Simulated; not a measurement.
# Gd2Tl6, r2SCAN +U: a self-consistent calculation at fixed positions

Program: an electronic-structure code (development build), plane waves with its own PAW datasets. The cell is a slab in vacuum. It was generated, and needn't be a real material.

## Input

Lengths are in Å, energies in eV and positions fractional. Keys for the starting density, mixing and convergence are left out.

```yaml
crystal:
  lattice:
    - [4.712686, 0.0, 0.0]
    - [-0.099963, -4.707462, 0.0]
    - [0.0, 0.0, 24.10553839]
  atoms:
    - { symbol: Gd, position: [0.998476, 0.048898, 0.43631772], spin: 7.0 }
    - { symbol: Gd, position: [0.975226, 0.968991, 0.64644151], spin: 7.0 }
    - { symbol: Tl, position: [0.510517, 0.467071, 0.44012504], spin: 0.0 }
    - { symbol: Tl, position: [0.489083, 0.460562, 0.64738394], spin: 0.0 }
    - { symbol: Tl, position: [0.510807, 0.038881, 0.35261606], spin: 0.0 }
    - { symbol: Tl, position: [0.464538, 0.969449, 0.54435038], spin: 0.0 }
    - { symbol: Tl, position: [0.003014, 0.476308, 0.35372844], spin: 0.0 }
    - { symbol: Tl, position: [0.025312, 0.49647, 0.53696562], spin: 0.0 }
kpoints:
  mp_grid: { grid: [4, 4, 1], shift: [0.5, 0.5, 0.0] }
magnetization:
  spin_polarized: true
scf:
  occupations: { method: cold, width: 0.1057 }
hamiltonian:
  pseudopotentials: { kind: paw }
  xc: r2scan
  hubbard:
    projectors: all-electron-ortho-atomic
    sites: [{ species: Gd, l: f, u_eff: 3.83 }]
efield:
  axis: 3
  dipole_correction: true
basis:
  ecutwfc: 500
```

## Result

- Free energy: -87442.8616 eV per cell, -10930.3577 eV per atom (its zero depends on the PAW datasets)
- Energy extrapolated to zero smearing: -87442.8632 eV per cell
- Valence electrons: 114
- k-points at the start of the run: 8
- Spin: collinear
- Total spin moment of the cell: about 16.1 μB

Electrons near each atom are the smooth valence density's integral over a sphere (radii in Å: Gd 1.40, Tl 1.40). The spheres may overlap, only waves up to 11 Å⁻¹ are summed, and the values aren't ionic charges. The spin moments are the program's own, from other spheres that don't overlap.

| Atom | Electrons | Spin moment, μB |
|---|---|---|
| Gd 1 | 15.77 | 7.21 |
| Gd 2 | 15.57 | 7.47 |
| Tl 3 | 11.44 | 0.02 |
| Tl 4 | 11.31 | 0.15 |
| Tl 5 | 11.36 | 0.05 |
| Tl 6 | 11.32 | 0.01 |
| Tl 7 | 11.37 | 0.04 |
| Tl 8 | 11.33 | 0.01 |

Long-wave Fourier components of the smooth valence density, as its integral over the cell times exp(-iG·r), in electrons:

| h k l | d, Å | Re | Im |
|---|---|---|---|
| 0 0 1 | 24.105 | -87.2 | -1.23 |
| 0 0 2 | 12.053 | 28.0 | 4.06 |
| 0 0 3 | 8.035 | 20.2 | -7.84 |
| 0 0 4 | 6.026 | -29.3 | 9.82 |
| 0 0 5 | 4.821 | 7.60 | -7.46 |
| 1 0 0 | 4.712 | 7.91 | -1.02 |
| 0 1 0 | 4.707 | 7.12 | -8.17 |
| 1 0 1 | 4.624 | -5.80 | 2.32 |
| 1 0 -1 | 4.624 | -6.74 | 1.03 |
| 0 1 1 | 4.620 | -11.2 | 8.09 |
| 0 1 -1 | 4.620 | 0.79 | 4.42 |
| 1 0 2 | 4.388 | 0.97 | -2.68 |
| 1 0 -2 | 4.388 | 3.70 | -3.40 |
| 0 1 2 | 4.385 | 9.57 | -3.69 |

This state isn't known to be the ground state.
